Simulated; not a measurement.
# Cs3Cl9Mn3, PBE: a self-consistent calculation at fixed positions

Program: an electronic-structure code (development build), plane waves with its own PAW datasets. The cell is strained, with displaced atoms. It was generated, and needn't be a real material.

## Input

Lengths are in Å, energies in eV and positions fractional. Keys for the starting density, mixing and convergence are left out.

```yaml
crystal:
  lattice:
    - [3.588227, 6.216595, 0.101501]
    - [-3.501372, 6.166449, -0.057868]
    - [0.17011, -4.096215, 9.318002]
  atoms:
    - { symbol: Cs, position: [0.21198, 0.262995, 0.662748] }
    - { symbol: Cs, position: [0.795207, 0.760799, 0.34445] }
    - { symbol: Cl, position: [0.726101, 0.232385, 0.664135] }
    - { symbol: Cl, position: [0.719795, 0.708727, 0.672012] }
    - { symbol: Cl, position: [0.251323, 0.709967, 0.676953] }
    - { symbol: Cl, position: [0.261784, 0.751517, 0.321769] }
    - { symbol: Cl, position: [0.770706, 0.277601, 0.334581] }
    - { symbol: Cl, position: [0.318139, 0.277434, 0.317929] }
    - { symbol: Cs, position: [0.019808, 0.973306, 0.975996] }
    - { symbol: Mn, position: [0.376078, 0.388288, 0.139219] }
    - { symbol: Mn, position: [0.632163, 0.613539, 0.860029] }
    - { symbol: Mn, position: [0.504078, 0.478614, 0.474571] }
    - { symbol: Cl, position: [0.50654, 0.502241, 0.001481] }
    - { symbol: Cl, position: [0.984124, 0.516736, 0.003545] }
    - { symbol: Cl, position: [0.517139, 0.992333, 0.011125] }
kpoints:
  mp_grid: { grid: [3, 3, 2], shift: [0.5, 0.5, 0.0] }
magnetization:
  spin_polarized: false
scf:
  occupations: { method: fermi_dirac }
  lower_state_search: "off"
hamiltonian:
  pseudopotentials: { kind: paw }
  xc: pbe
basis:
  ecutwfc: 420
```

## Result

- Free energy: -38438.5351 eV per cell, -2562.5690 eV per atom (its zero depends on the PAW datasets)
- Energy extrapolated to zero smearing: -38438.1397 eV per cell
- Valence electrons: 135
- k-points at the start of the run: 10
- Spin: not polarised

Electrons near each atom are the smooth valence density's integral over a sphere (radii in Å: Cs 1.40, Cl 1.28, Mn 1.40). The spheres may overlap, only waves up to 11 Å⁻¹ are summed, and the values aren't ionic charges.

| Atom | Electrons |
|---|---|
| Cs 1 | 6.69 |
| Cs 2 | 6.69 |
| Cl 3 | 6.18 |
| Cl 4 | 6.19 |
| Cl 5 | 6.19 |
| Cl 6 | 6.20 |
| Cl 7 | 6.23 |
| Cl 8 | 6.26 |
| Cs 9 | 6.69 |
| Mn 10 | 14.14 |
| Mn 11 | 14.14 |
| Mn 12 | 14.25 |
| Cl 13 | 6.24 |
| Cl 14 | 6.24 |
| Cl 15 | 6.24 |

Long-wave Fourier components of the smooth valence density, as its integral over the cell times exp(-iG·r), in electrons:

| h k l | d, Å | Re | Im |
|---|---|---|---|
| 0 0 1 | 9.326 | 4.82 | -1.70 |
| 1 0 0 | 6.093 | -32.2 | 1.80 |
| 1 1 -1 | 6.037 | -35.5 | -0.20 |
| 0 1 0 | 5.929 | -37.4 | 0.28 |
| 1 1 0 | 5.675 | 15.6 | 4.37 |
| 0 1 -1 | 5.673 | 15.4 | 2.41 |
| 1 0 -1 | 5.573 | 15.6 | -4.58 |
| 1 0 1 | 4.732 | -12.3 | 2.71 |
| 0 0 2 | 4.663 | 5.76 | 4.11 |
| 1 1 -2 | 4.621 | -11.3 | -6.02 |
| 0 1 1 | 4.526 | -10.9 | 5.41 |
| 0 1 -2 | 4.200 | 10.4 | 1.35 |
| 1 1 1 | 4.165 | 10.1 | -3.97 |
| 1 0 -2 | 4.067 | 10.4 | 3.71 |

This state isn't known to be the ground state.
